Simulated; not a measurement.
# Gd3Pd7P4, PBE: a self-consistent calculation at fixed positions

Program: an electronic-structure code (development build), plane waves with its own PAW datasets. The cell matches entry 8102941 of the Crystallography Open Database, at 1.043 times its volume per atom.

## Input

Lengths are in Å, energies in eV and positions fractional. Keys for the starting density, mixing and convergence are left out.

```yaml
crystal:
  lattice:
    - [0.0, 4.054995, 0.0]
    - [7.781454, -2.027498, 0.0]
    - [-2.206084, 2.027498, -7.713404]
  atoms:
    - { symbol: Gd, position: [0.68046, 0.67724, 0.31632] }
    - { symbol: Gd, position: [0.31954, 0.32276, 0.68368] }
    - { symbol: Gd, position: [0.0, 0.0, 0.0] }
    - { symbol: Pd, position: [0.50957, 0.28296, 0.26382] }
    - { symbol: Pd, position: [0.49043, 0.71704, 0.73618] }
    - { symbol: Pd, position: [0.30562, 0.9714, 0.36016] }
    - { symbol: Pd, position: [0.69438, 0.0286, 0.63984] }
    - { symbol: Pd, position: [0.1664, 0.42037, 0.08757] }
    - { symbol: Pd, position: [0.8336, 0.57963, 0.91243] }
    - { symbol: Pd, position: [0.0, 0.5, 0.5] }
    - { symbol: P, position: [0.34016, 0.74452, 0.0642] }
    - { symbol: P, position: [0.65984, 0.25548, 0.9358] }
    - { symbol: P, position: [0.10537, 0.81874, 0.608] }
    - { symbol: P, position: [0.89463, 0.18126, 0.392] }
kpoints:
  mp_grid: { grid: [5, 3, 3], shift: [0.0, 0.5, 0.0] }
magnetization:
  spin_polarized: false
scf:
  occupations: { method: fermi_dirac }
  lower_state_search: "off"
hamiltonian:
  pseudopotentials: { kind: paw }
  xc: pbe
basis:
  ecutwfc: 420
```

## Result

- Free energy: -79821.6534 eV per cell, -5701.5467 eV per atom (its zero depends on the PAW datasets)
- Energy extrapolated to zero smearing: -79820.3196 eV per cell
- Valence electrons: 200
- k-points at the start of the run: 23
- Spin: not polarised

Electrons near each atom are the smooth valence density's integral over a sphere (radii in Å: Gd 1.40, Pd 1.40, P 1.39). The spheres may overlap, only waves up to 11 Å⁻¹ are summed, and the values aren't ionic charges.

| Atom | Electrons |
|---|---|
| Gd 1 | 15.90 |
| Gd 2 | 15.90 |
| Gd 3 | 15.84 |
| Pd 4 | 17.41 |
| Pd 5 | 17.41 |
| Pd 6 | 17.41 |
| Pd 7 | 17.41 |
| Pd 8 | 17.39 |
| Pd 9 | 17.39 |
| Pd 10 | 17.44 |
| P 11 | 4.68 |
| P 12 | 4.68 |
| P 13 | 4.76 |
| P 14 | 4.76 |

Long-wave Fourier components of the smooth valence density, as its integral over the cell times exp(-iG·r), in electrons:

| h k l | d, Å | Re | Im |
|---|---|---|---|
| 0 0 1 | 7.713 | -8.14 | 0.00 |
| 0 1 0 | 7.481 | -14.9 | 0.00 |
| 0 1 -1 | 6.306 | 1.61 | 0.00 |
| 0 1 1 | 4.756 | -19.6 | 0.00 |
| 0 1 -2 | 3.891 | 16.5 | 0.00 |
| 1 0 0 | 3.860 | -6.00 | 0.00 |
| 1 -1 1 | 3.860 | -6.00 | 0.00 |
| 0 0 2 | 3.857 | -5.45 | 0.00 |
| 0 2 -1 | 3.801 | -8.18 | 0.00 |
| 0 2 0 | 3.741 | 17.3 | 0.00 |
| 1 -1 0 | 3.730 | 7.81 | 0.00 |
| 1 0 1 | 3.730 | 7.81 | 0.00 |
| 1 0 -1 | 3.228 | 25.0 | 0.00 |
| 1 -1 2 | 3.228 | 25.0 | 0.00 |

This state isn't known to be the ground state.
